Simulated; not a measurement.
# Te4Ga2Li2, a composed functional: a self-consistent calculation at fixed positions

Program: an electronic-structure code (development build), plane waves with its own PAW datasets. The cell is a known structure type with other elements put in, at an estimated volume. It was generated, and needn't be a real material.

## Input

Lengths are in Å, energies in eV and positions fractional. Keys for the starting density, mixing and convergence are left out.

```yaml
crystal:
  lattice:
    - [0.0, 6.428749, 0.0]
    - [6.428749, 0.0, 0.0]
    - [3.214374, 3.214374, -5.916104]
  atoms:
    - { symbol: Te, position: [0.375, 0.35577, 0.75] }
    - { symbol: Te, position: [0.64423, 0.125, 0.25] }
    - { symbol: Te, position: [0.875, 0.89423, 0.75] }
    - { symbol: Te, position: [0.10577, 0.625, 0.25] }
    - { symbol: Ga, position: [0.0, 0.0, 0.0] }
    - { symbol: Ga, position: [0.75, 0.25, 0.5] }
    - { symbol: Li, position: [0.5, 0.5, 0.0] }
    - { symbol: Li, position: [0.25, 0.75, 0.5] }
kpoints:
  mp_grid: { grid: [2, 2, 2], shift: [0, 0, 0] }
magnetization:
  spin_polarized: false
scf:
  occupations: { method: fermi_dirac }
hamiltonian:
  pseudopotentials: { kind: paw }
  xc: { preset: r2scan0, exx: 0.224 }
basis:
  ecutwfc: 500
```

## Result

The hybrid ran on the mesh above. Its free energy and density were then corrected to a 3×3×3 mesh, by adding the change that an r2SCAN run showed between the two meshes.

- Free energy: -35974.2985 eV per cell, -4496.7873 eV per atom (its zero depends on the PAW datasets)
- Valence electrons: 96
- k-points at the start of the run: 4
- Spin: not polarised

Electrons near each atom are the smooth valence density's integral over a sphere (radii in Å: Te 1.40, Ga 1.40, Li 1.40). The spheres may overlap, only waves up to 11 Å⁻¹ are summed, and the values aren't ionic charges.

| Atom | Electrons |
|---|---|
| Te 1 | 14.21 |
| Te 2 | 14.21 |
| Te 3 | 14.21 |
| Te 4 | 14.21 |
| Ga 5 | 11.95 |
| Ga 6 | 11.95 |
| Li 7 | 2.61 |
| Li 8 | 2.61 |

Long-wave Fourier components of the smooth valence density, as its integral over the cell times exp(-iG·r), in electrons:

| h k l | d, Å | Re | Im |
|---|---|---|---|
| 0 1 0 | 5.649 | 11.2 | -11.2 |
| 0 1 1 | 5.649 | 11.2 | 11.2 |
| 1 0 0 | 5.649 | 11.2 | 11.2 |
| 1 0 1 | 5.649 | 11.2 | -11.2 |
| 1 1 0 | 3.605 | 23.7 | 43.2 |
| 1 1 2 | 3.605 | 23.7 | -43.2 |
| 1 -1 1 | 3.605 | 23.7 | 43.2 |
| 1 -1 -1 | 3.605 | 23.7 | -43.2 |
| 0 1 -1 | 3.362 | 5.74 | 5.74 |
| 1 0 -1 | 3.362 | 5.74 | -5.74 |
| 0 1 2 | 3.362 | 5.74 | -5.74 |
| 1 0 2 | 3.362 | 5.74 | 5.74 |
| 0 2 1 | 3.214 | -16.8 | 0.00 |
| 2 0 1 | 3.214 | -16.8 | 0.00 |

This state isn't known to be the ground state.
